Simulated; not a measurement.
# Cd3Te3, a composed functional: a self-consistent calculation at fixed positions

Program: an electronic-structure code (development build), plane waves with its own PAW datasets. The cell is a slab in vacuum. It was generated, and needn't be a real material.

## Input

Lengths are in Å, energies in eV and positions fractional. Keys for the starting density, mixing and convergence are left out.

```yaml
crystal:
  lattice:
    - [4.410816, 0.0, 0.0]
    - [-1.973824, -3.792229, 0.0]
    - [0.0, 0.0, 25.43339375]
  atoms:
    - { symbol: Cd, position: [0.117087, 0.86906, 0.33420628] }
    - { symbol: Cd, position: [0.448878, 0.546184, 0.48205346] }
    - { symbol: Cd, position: [0.769413, 0.184049, 0.62682367] }
    - { symbol: Te, position: [0.448616, 0.535711, 0.36888638] }
    - { symbol: Te, position: [0.779316, 0.188984, 0.51646768] }
    - { symbol: Te, position: [0.103255, 0.856513, 0.66579372] }
kpoints:
  mp_grid: { grid: [5, 5, 1], shift: [0.5, 0.5, 0.0] }
magnetization:
  spin_polarized: false
scf:
  occupations: { method: cold, width: 0.1321 }
  lower_state_search: "off"
hamiltonian:
  pseudopotentials: { kind: paw }
  xc: { exchange: rpbe, correlation: vwn5 }
efield:
  axis: 3
  dipole_correction: true
basis:
  ecutwfc: 420
```

## Result

- Free energy: -46101.3077 eV per cell, -7683.5513 eV per atom (its zero depends on the PAW datasets)
- Energy extrapolated to zero smearing: -46101.3040 eV per cell
- Valence electrons: 108
- k-points at the start of the run: 13
- Spin: not polarised

Electrons near each atom are the smooth valence density's integral over a sphere (radii in Å: Cd 1.40, Te 1.40). The spheres may overlap, only waves up to 11 Å⁻¹ are summed, and the values aren't ionic charges.

| Atom | Electrons |
|---|---|
| Cd 1 | 18.82 |
| Cd 2 | 18.89 |
| Cd 3 | 18.85 |
| Te 4 | 14.30 |
| Te 5 | 14.32 |
| Te 6 | 14.21 |

Long-wave Fourier components of the smooth valence density, as its integral over the cell times exp(-iG·r), in electrons:

| h k l | d, Å | Re | Im |
|---|---|---|---|
| 0 0 1 | 25.433 | -78.2 | -1.43 |
| 0 0 2 | 12.717 | 15.3 | 0.60 |
| 0 0 3 | 8.478 | 27.1 | 1.84 |
| 0 0 4 | 6.358 | -19.4 | -2.55 |
| 0 0 5 | 5.087 | -21.4 | -1.07 |
| 0 0 6 | 4.239 | 54.2 | 7.49 |
| 1 0 0 | 3.913 | -0.97 | 0.81 |
| 1 0 1 | 3.867 | -10.2 | 3.28 |
| 1 0 -1 | 3.867 | 26.5 | -15.0 |
| 0 1 0 | 3.792 | 2.14 | 2.47 |
| 0 1 1 | 3.751 | 20.1 | 15.5 |
| 0 1 -1 | 3.751 | -10.7 | -7.56 |
| 1 0 2 | 3.740 | 3.80 | 0.30 |
| 1 0 -2 | 3.740 | -46.2 | 28.3 |

This state isn't known to be the ground state.
